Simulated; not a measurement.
# Ba2IrO3, r2SCAN with spin-orbit coupling: a self-consistent calculation at fixed positions

Program: an electronic-structure code (development build), plane waves with its own PAW datasets. The cell is a known structure type with other elements put in, then strained and with its atoms displaced. It was generated, and needn't be a real material.

## Input

Lengths are in Å, energies in eV and positions fractional. Keys for the starting density, mixing and convergence are left out.

```yaml
crystal:
  lattice:
    - [-0.000645, 5.6e-05, 3.721939]
    - [-0.002247, -3.963912, -6.0e-05]
    - [6.476366, 1.9856, -1.86206]
  atoms:
    - { symbol: Ba, position: [0.313983, 0.392926, 0.707159] }
    - { symbol: Ba, position: [0.627471, 0.68257, 0.31066] }
    - { symbol: Ir, position: [0.036274, 0.980248, 0.007286], spin: 1, spin_axis: [0.92188, 0.28264, -0.26506] }
    - { symbol: O, position: [0.90255, 0.555014, 0.986976] }
    - { symbol: O, position: [0.158671, 0.103579, 0.299483] }
    - { symbol: O, position: [0.858165, 0.867409, 0.704907] }
kpoints:
  mp_grid: { grid: [5, 5, 3], shift: [0.5, 0.0, 0.5] }
magnetization:
  noncollinear: true
  spin_orbit: true
scf:
  occupations: { method: fermi_dirac }
hamiltonian:
  pseudopotentials: { kind: paw_fr }
  xc: r2scan
total_charge: -1
basis:
  ecutwfc: 500
```

## Result

- Free energy: -25519.9227 eV per cell, -4253.3205 eV per atom (its zero depends on the PAW datasets)
- Energy extrapolated to zero smearing: -25519.9089 eV per cell
- Valence electrons: 56
- k-points at the start of the run: 75
- Spin: spinor wavefunctions, with every site's spin moment under 0.01 μB

Electrons near each atom are the smooth valence density's integral over a sphere (radii in Å: Ba 1.40, Ir 1.40, O 0.95). The spheres may overlap, only waves up to 11 Å⁻¹ are summed, and the values aren't ionic charges.

| Atom | Electrons |
|---|---|
| Ba 1 | 7.63 |
| Ba 2 | 7.63 |
| Ir 3 | 17.17 |
| O 4 | 5.99 |
| O 5 | 5.84 |
| O 6 | 5.80 |

Long-wave Fourier components of the smooth valence density, as its integral over the cell times exp(-iG·r), in electrons:

| h k l | d, Å | Re | Im |
|---|---|---|---|
| 0 0 1 | 6.475 | 12.5 | 0.12 |
| 0 1 -1 | 3.792 | 6.34 | 5.55 |
| 0 1 0 | 3.789 | 8.88 | 5.28 |
| 1 0 -1 | 3.578 | 15.9 | -1.25 |
| 1 0 0 | 3.577 | 15.9 | -1.07 |
| 0 0 2 | 3.237 | 1.27 | 0.68 |
| 0 1 -2 | 2.921 | 3.24 | 2.41 |
| 0 1 1 | 2.918 | 3.70 | -0.50 |
| 1 0 -2 | 2.819 | 10.3 | 2.41 |
| 1 0 1 | 2.818 | 9.71 | 1.52 |
| 1 -1 0 | 2.713 | 19.2 | -5.52 |
| 1 1 -1 | 2.713 | 18.8 | -0.92 |
| 1 1 -2 | 2.503 | -1.05 | -0.91 |
| 1 -1 1 | 2.503 | -0.17 | -6.62 |

This state isn't known to be the ground state.
